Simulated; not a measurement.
# Cu2S2Ni2O2, ωPBEh: a self-consistent calculation at fixed positions

Program: an electronic-structure code (development build), plane waves with its own PAW datasets. The cell is a known structure type with other elements put in, at an estimated volume. It was generated, and needn't be a real material.

## Input

Lengths are in Å, energies in eV and positions fractional. Keys for the starting density, mixing and convergence are left out.

```yaml
crystal:
  lattice:
    - [3.842592, 0.0, 0.0]
    - [0.0, 3.842592, 0.0]
    - [0.0, 0.0, 8.691803]
  atoms:
    - { symbol: Cu, position: [0.75, 0.25, 0.5] }
    - { symbol: Cu, position: [0.25, 0.75, 0.5] }
    - { symbol: S, position: [0.25, 0.25, 0.3442] }
    - { symbol: S, position: [0.75, 0.75, 0.6558] }
    - { symbol: Ni, position: [0.25, 0.75, 0.0] }
    - { symbol: Ni, position: [0.75, 0.25, 0.0] }
    - { symbol: O, position: [0.25, 0.25, 0.9256] }
    - { symbol: O, position: [0.75, 0.75, 0.0744] }
kpoints:
  mp_grid: { grid: [3, 3, 1], shift: [0, 0, 0] }
magnetization:
  spin_polarized: false
scf:
  occupations: { method: fermi_dirac }
hamiltonian:
  pseudopotentials: { kind: paw }
  xc: wpbeh
basis:
  ecutwfc: 420
```

## Result

The hybrid ran on the mesh above. Its free energy and density were then corrected to a 5×5×2 mesh, by adding the change that a PBE run showed between the two meshes.

- Free energy: -27863.1664 eV per cell, -3482.8958 eV per atom (its zero depends on the PAW datasets)
- Valence electrons: 98
- k-points at the start of the run: 3
- Spin: not polarised

Electrons near each atom are the smooth valence density's integral over a sphere (radii in Å: Cu 1.40, S 1.32, Ni 1.38, O 0.95). The spheres may overlap, only waves up to 11 Å⁻¹ are summed, and the values aren't ionic charges.

| Atom | Electrons |
|---|---|
| Cu 1 | 18.70 |
| Cu 2 | 18.70 |
| S 3 | 5.25 |
| S 4 | 5.25 |
| Ni 5 | 17.56 |
| Ni 6 | 17.56 |
| O 7 | 5.62 |
| O 8 | 5.62 |

Long-wave Fourier components of the smooth valence density, as its integral over the cell times exp(-iG·r), in electrons:

| h k l | d, Å | Re | Im |
|---|---|---|---|
| 0 0 1 | 8.692 | 2.25 | 0.00 |
| 0 0 2 | 4.346 | 66.9 | 0.00 |
| 0 1 1 | 3.514 | -0.92 | 0.00 |
| 0 1 -1 | 3.514 | 0.92 | 0.00 |
| 1 0 1 | 3.514 | -0.92 | 0.00 |
| 1 0 -1 | 3.514 | 0.92 | 0.00 |
| 0 0 3 | 2.897 | 3.82 | 0.00 |
| 0 1 2 | 2.879 | 11.4 | 0.00 |
| 0 1 -2 | 2.879 | -11.4 | 0.00 |
| 1 0 2 | 2.879 | 11.4 | 0.00 |
| 1 0 -2 | 2.879 | -11.4 | 0.00 |
| 1 1 0 | 2.717 | 41.0 | 0.00 |
| 1 -1 0 | 2.717 | -41.0 | 0.00 |
| 1 1 1 | 2.593 | -6.93 | 0.00 |

This state isn't known to be the ground state.
